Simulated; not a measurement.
# Co4Ti2, r2SCAN: a self-consistent calculation at fixed positions

Program: an electronic-structure code (development build), plane waves with its own PAW datasets. The cell is a slab in vacuum. It was generated, and needn't be a real material.

## Input

Lengths are in Å, energies in eV and positions fractional. Keys for the starting density, mixing and convergence are left out.

```yaml
crystal:
  lattice:
    - [4.833068, 0.0, 0.0]
    - [2.382997, -4.173564, 0.0]
    - [0.0, 0.0, 12.602114]
  atoms:
    - { symbol: Co, position: [0.928999, 0.854142, 0.272607] }
    - { symbol: Co, position: [0.89905, 0.373713, 0.238747] }
    - { symbol: Co, position: [0.675296, 0.749433, 0.107779] }
    - { symbol: Co, position: [0.425611, 0.883903, 0.248845] }
    - { symbol: Ti, position: [0.073511, 0.083786, 0.033383] }
    - { symbol: Ti, position: [0.370294, 0.425527, 0.138978] }
kpoints:
  mp_grid: { grid: [4, 4, 1], shift: [0.5, 0.0, 0.0] }
magnetization:
  spin_polarized: false
scf:
  occupations: { method: fermi_dirac }
  lower_state_search: "off"
hamiltonian:
  pseudopotentials: { kind: paw }
  xc: r2scan
basis:
  ecutwfc: 500
```

## Result

- Free energy: -25526.5328 eV per cell, -4254.4221 eV per atom (its zero depends on the PAW datasets)
- Energy extrapolated to zero smearing: -25526.3458 eV per cell
- Valence electrons: 92
- k-points at the start of the run: 8
- Spin: not polarised

Electrons near each atom are the smooth valence density's integral over a sphere (radii in Å: Co 1.39, Ti 1.40). The spheres may overlap, only waves up to 11 Å⁻¹ are summed, and the values aren't ionic charges.

| Atom | Electrons |
|---|---|
| Co 1 | 16.50 |
| Co 2 | 16.73 |
| Co 3 | 16.91 |
| Co 4 | 16.92 |
| Ti 5 | 10.41 |
| Ti 6 | 10.62 |

Long-wave Fourier components of the smooth valence density, as its integral over the cell times exp(-iG·r), in electrons:

| h k l | d, Å | Re | Im |
|---|---|---|---|
| 0 0 1 | 12.602 | 30.6 | -71.6 |
| 0 0 2 | 6.301 | -35.3 | -28.2 |
| 0 0 3 | 4.201 | -4.54 | 18.8 |
| 1 0 0 | 4.197 | 6.84 | 10.7 |
| 0 1 0 | 4.174 | 8.83 | 16.8 |
| 1 1 0 | 4.168 | -9.89 | -18.9 |
| 1 0 1 | 3.982 | 7.79 | -2.72 |
| 1 0 -1 | 3.982 | -12.7 | 6.25 |
| 0 1 1 | 3.962 | 15.8 | -2.57 |
| 0 1 -1 | 3.962 | -15.0 | 7.01 |
| 1 1 1 | 3.957 | -17.0 | -0.51 |
| 1 1 -1 | 3.957 | 8.38 | -19.0 |
| 1 0 2 | 3.493 | -0.45 | 3.22 |
| 1 0 -2 | 3.493 | -8.17 | -17.3 |

This state isn't known to be the ground state.
